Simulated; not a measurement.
# NiV2Se4, r2SCAN +U: a self-consistent calculation at fixed positions

Program: an electronic-structure code (development build), plane waves with its own PAW datasets. The cell is strained, with displaced atoms. It was generated, and needn't be a real material.

## Input

Lengths are in Å, energies in eV and positions fractional. Keys for the starting density, mixing and convergence are left out.

```yaml
crystal:
  lattice:
    - [-0.037443, 3.478051, -0.009526]
    - [3.103965, -1.772481, 0.020185]
    - [0.24576, 0.028709, -11.629593]
  atoms:
    - { symbol: Ni, position: [0.071512, 0.05862, 0.998155], spin: 2.0 }
    - { symbol: V, position: [0.951194, 0.949215, 0.737035], spin: 2.0 }
    - { symbol: V, position: [0.054421, 0.085092, 0.263], spin: 2.0 }
    - { symbol: Se, position: [0.346847, 0.693491, 0.644892], spin: 0.0 }
    - { symbol: Se, position: [0.628058, 0.396524, 0.368601], spin: 0.0 }
    - { symbol: Se, position: [0.361086, 0.709779, 0.115073], spin: 0.0 }
    - { symbol: Se, position: [0.643349, 0.361532, 0.901286], spin: 0.0 }
kpoints:
  mp_grid: { grid: [6, 6, 2], shift: [0.0, 0.0, 0.5] }
magnetization:
  spin_polarized: true
scf:
  occupations: { method: fermi_dirac, width: 0.0444 }
  lower_state_search: full
hamiltonian:
  pseudopotentials: { kind: paw }
  xc: r2scan
  hubbard:
    projectors: all-electron-ortho-atomic
    sites:
      - { species: Ni, l: d, u_eff: 6.38 }
      - { species: V, l: d, u_eff: 3.34 }
      - { species: Se, l: p, u_eff: 0.0 }
    v: [{ species: [Ni, Se], l: [d, p], v: 0.88, r_cut: 2.451 }]
basis:
  ecutwfc: 500
```

## Result

- Free energy: -33587.9489 eV per cell, -4798.2784 eV per atom (its zero depends on the PAW datasets)
- Energy extrapolated to zero smearing: -33587.9488 eV per cell
- Valence electrons: 108
- k-points at the start of the run: 36
- Spin: collinear
- Total spin moment of the cell: about 2.0 μB

Electrons near each atom are the smooth valence density's integral over a sphere (radii in Å: Ni 1.38, V 1.40, Se 1.40). The spheres may overlap, only waves up to 11 Å⁻¹ are summed, and the values aren't ionic charges. The spin moments are the program's own, from other spheres that don't overlap.

| Atom | Electrons | Spin moment, μB |
|---|---|---|
| Ni 1 | 18.09 | -1.36 |
| V 2 | 12.49 | 1.66 |
| V 3 | 12.40 | 1.64 |
| Se 4 | 15.55 | -0.08 |
| Se 5 | 15.44 | -0.09 |
| Se 6 | 15.43 | -0.14 |
| Se 7 | 15.64 | -0.10 |

Long-wave Fourier components of the smooth valence density, as its integral over the cell times exp(-iG·r), in electrons:

| h k l | d, Å | Re | Im |
|---|---|---|---|
| 0 0 1 | 11.631 | 19.7 | -0.21 |
| 0 0 2 | 5.815 | -3.97 | 0.16 |
| 0 0 3 | 3.877 | 30.4 | -0.56 |
| 0 1 0 | 3.084 | 5.36 | -0.62 |
| 1 -1 0 | 3.058 | 16.6 | -3.35 |
| 1 0 0 | 3.002 | 0.20 | -7.09 |
| 0 1 1 | 2.993 | 3.90 | -3.40 |
| 0 1 -1 | 2.969 | 19.7 | -7.39 |
| 1 -1 -1 | 2.960 | 9.83 | 1.18 |
| 1 -1 1 | 2.955 | 7.24 | -4.02 |
| 1 0 1 | 2.915 | 6.21 | -3.43 |
| 0 0 4 | 2.908 | -10.0 | 7.99 |
| 1 0 -1 | 2.897 | 11.7 | -6.47 |
| 0 1 2 | 2.743 | 31.4 | -14.7 |

This state isn't known to be the ground state.
